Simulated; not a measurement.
# SbPb7Os4, a composed functional: a self-consistent calculation at fixed positions

Program: an electronic-structure code (development build), plane waves with its own PAW datasets. The cell is a crystal's, with a point defect. It was generated, and needn't be a real material.

## Input

Lengths are in Å, energies in eV and positions fractional. Keys for the starting density, mixing and convergence are left out.

```yaml
crystal:
  lattice:
    - [6.048288, -0.036026, 0.010986]
    - [-0.036026, 6.034581, 0.012526]
    - [0.010986, 0.012526, 6.329845]
  atoms:
    - { symbol: Sb, position: [0.362619, 0.380577, 0.331372] }
    - { symbol: Pb, position: [0.144087, 0.669845, 0.879663] }
    - { symbol: Pb, position: [0.911457, 0.131674, 0.62583] }
    - { symbol: Pb, position: [0.588022, 0.888027, 0.134661] }
    - { symbol: Pb, position: [0.627174, 0.617606, 0.656465] }
    - { symbol: Pb, position: [0.850745, 0.361733, 0.154393] }
    - { symbol: Pb, position: [0.140615, 0.866895, 0.39984] }
    - { symbol: Pb, position: [0.380032, 0.101075, 0.920333] }
    - { symbol: Os, position: [0.017762, 0.024145, 0.025892] }
    - { symbol: Os, position: [0.522014, 0.040995, 0.493594] }
    - { symbol: Os, position: [0.493678, 0.520564, 0.973612] }
    - { symbol: Os, position: [0.02661, 0.522281, 0.523354] }
kpoints:
  mp_grid: { grid: [3, 3, 3], shift: [0.5, 0.5, 0.0] }
magnetization:
  spin_polarized: false
scf:
  occupations: { method: fermi_dirac, width: 0.0259 }
  lower_state_search: "off"
hamiltonian:
  pseudopotentials: { kind: paw }
  xc: { exchange: { rpw86: 0.6, slater: 0.4 }, correlation: pbe }
basis:
  ecutwfc: 420
```

## Result

- Free energy: -134136.2126 eV per cell, -11178.0177 eV per atom (its zero depends on the PAW datasets)
- Energy extrapolated to zero smearing: -134136.2040 eV per cell
- Valence electrons: 177
- k-points at the start of the run: 14
- Spin: not polarised

Electrons near each atom are the smooth valence density's integral over a sphere (radii in Å: Sb 1.40, Pb 1.40, Os 1.40). The spheres may overlap, only waves up to 11 Å⁻¹ are summed, and the values aren't ionic charges.

| Atom | Electrons |
|---|---|
| Sb 1 | 13.52 |
| Pb 2 | 12.65 |
| Pb 3 | 12.49 |
| Pb 4 | 12.78 |
| Pb 5 | 12.59 |
| Pb 6 | 12.41 |
| Pb 7 | 12.69 |
| Pb 8 | 12.86 |
| Os 9 | 15.53 |
| Os 10 | 15.23 |
| Os 11 | 15.77 |
| Os 12 | 15.50 |

Long-wave Fourier components of the smooth valence density, as its integral over the cell times exp(-iG·r), in electrons:

| h k l | d, Å | Re | Im |
|---|---|---|---|
| 0 0 1 | 6.330 | 2.52 | -3.31 |
| 1 0 0 | 6.048 | -3.61 | -8.34 |
| 0 1 0 | 6.034 | 2.49 | -0.74 |
| 1 0 1 | 4.381 | -10.1 | 0.96 |
| 0 1 1 | 4.377 | -5.19 | -2.66 |
| 1 0 -1 | 4.365 | -5.64 | -5.85 |
| 0 1 -1 | 4.359 | 11.3 | 5.62 |
| 1 -1 0 | 4.297 | -3.21 | -0.61 |
| 1 1 0 | 4.246 | 6.87 | -1.00 |
| 1 -1 -1 | 3.556 | 17.3 | -1.43 |
| 1 -1 1 | 3.555 | 18.6 | 2.40 |
| 1 1 1 | 3.535 | 21.8 | -6.38 |
| 1 1 -1 | 3.518 | 14.1 | -13.2 |
| 0 0 2 | 3.165 | 32.7 | -2.24 |

This state isn't known to be the ground state.
